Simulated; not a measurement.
# Ir4As12, PBE: a self-consistent calculation at fixed positions

Program: an electronic-structure code (development build), plane waves with its own PAW datasets. The cell is strained, with displaced atoms. It was generated, and needn't be a real material.

## Input

Lengths are in Å, energies in eV and positions fractional. Keys for the starting density, mixing and convergence are left out.

```yaml
crystal:
  lattice:
    - [-4.384271, 4.34369, 4.100844]
    - [4.142933, -4.325271, 3.841087]
    - [4.28859, 4.229589, -4.082425]
  atoms:
    - { symbol: Ir, position: [0.497385, 0.498518, 0.511183] }
    - { symbol: Ir, position: [0.018348, 0.00853, 0.514555] }
    - { symbol: Ir, position: [0.495709, 0.008522, 0.002446] }
    - { symbol: Ir, position: [0.008348, 0.498703, 0.0194] }
    - { symbol: As, position: [0.50033, 0.145049, 0.349156] }
    - { symbol: As, position: [0.815813, 0.150473, 0.66502] }
    - { symbol: As, position: [0.511371, 0.840691, 0.642942] }
    - { symbol: As, position: [0.207314, 0.862032, 0.344557] }
    - { symbol: As, position: [0.352703, 0.493683, 0.176472] }
    - { symbol: As, position: [0.685856, 0.844634, 0.178549] }
    - { symbol: As, position: [0.609422, 0.496889, 0.839845] }
    - { symbol: As, position: [0.348805, 0.223014, 0.862022] }
    - { symbol: As, position: [0.090738, 0.320766, 0.453781] }
    - { symbol: As, position: [0.121642, 0.656076, 0.788009] }
    - { symbol: As, position: [0.865893, 0.669522, 0.508837] }
    - { symbol: As, position: [0.847531, 0.340316, 0.181413] }
kpoints:
  mp_grid: { grid: [3, 3, 3], shift: [0.5, 0.0, 0.0] }
magnetization:
  spin_polarized: false
scf:
  occupations: { method: fermi_dirac }
  lower_state_search: "off"
hamiltonian:
  pseudopotentials: { kind: paw }
  xc: pbe
basis:
  ecutwfc: 420
```

## Result

- Free energy: -106015.3659 eV per cell, -6625.9604 eV per atom (its zero depends on the PAW datasets)
- Energy extrapolated to zero smearing: -106015.3587 eV per cell
- Valence electrons: 248
- k-points at the start of the run: 14
- Spin: not polarised

Electrons near each atom are the smooth valence density's integral over a sphere (radii in Å: Ir 1.40, As 1.40). The spheres may overlap, only waves up to 11 Å⁻¹ are summed, and the values aren't ionic charges.

| Atom | Electrons |
|---|---|
| Ir 1 | 16.60 |
| Ir 2 | 16.79 |
| Ir 3 | 16.48 |
| Ir 4 | 16.56 |
| As 5 | 14.47 |
| As 6 | 14.41 |
| As 7 | 14.46 |
| As 8 | 14.53 |
| As 9 | 14.37 |
| As 10 | 14.33 |
| As 11 | 14.50 |
| As 12 | 14.61 |
| As 13 | 14.49 |
| As 14 | 14.40 |
| As 15 | 14.61 |
| As 16 | 14.93 |

Long-wave Fourier components of the smooth valence density, as its integral over the cell times exp(-iG·r), in electrons:

| h k l | d, Å | Re | Im |
|---|---|---|---|
| 1 -1 0 | 6.074 | -14.0 | 2.31 |
| 1 0 -1 | 5.951 | -16.2 | 0.77 |
| 0 0 1 | 5.940 | -20.1 | -4.29 |
| 1 0 0 | 5.832 | -11.7 | 0.85 |
| 0 1 -1 | 5.812 | -14.0 | -3.95 |
| 0 1 0 | 5.611 | -11.8 | -5.06 |
| 1 -1 1 | 4.286 | -28.8 | 4.56 |
| 1 -1 -1 | 4.209 | -37.6 | -8.42 |
| 1 1 -1 | 3.966 | -32.0 | 1.44 |
| 2 -1 -1 | 3.512 | -21.5 | 7.40 |
| 2 -1 0 | 3.508 | -30.0 | 2.67 |
| 1 0 -2 | 3.455 | -19.3 | 4.09 |
| 0 1 -2 | 3.448 | -16.1 | -2.92 |
| 1 -2 1 | 3.426 | -21.9 | 0.82 |

This state isn't known to be the ground state.
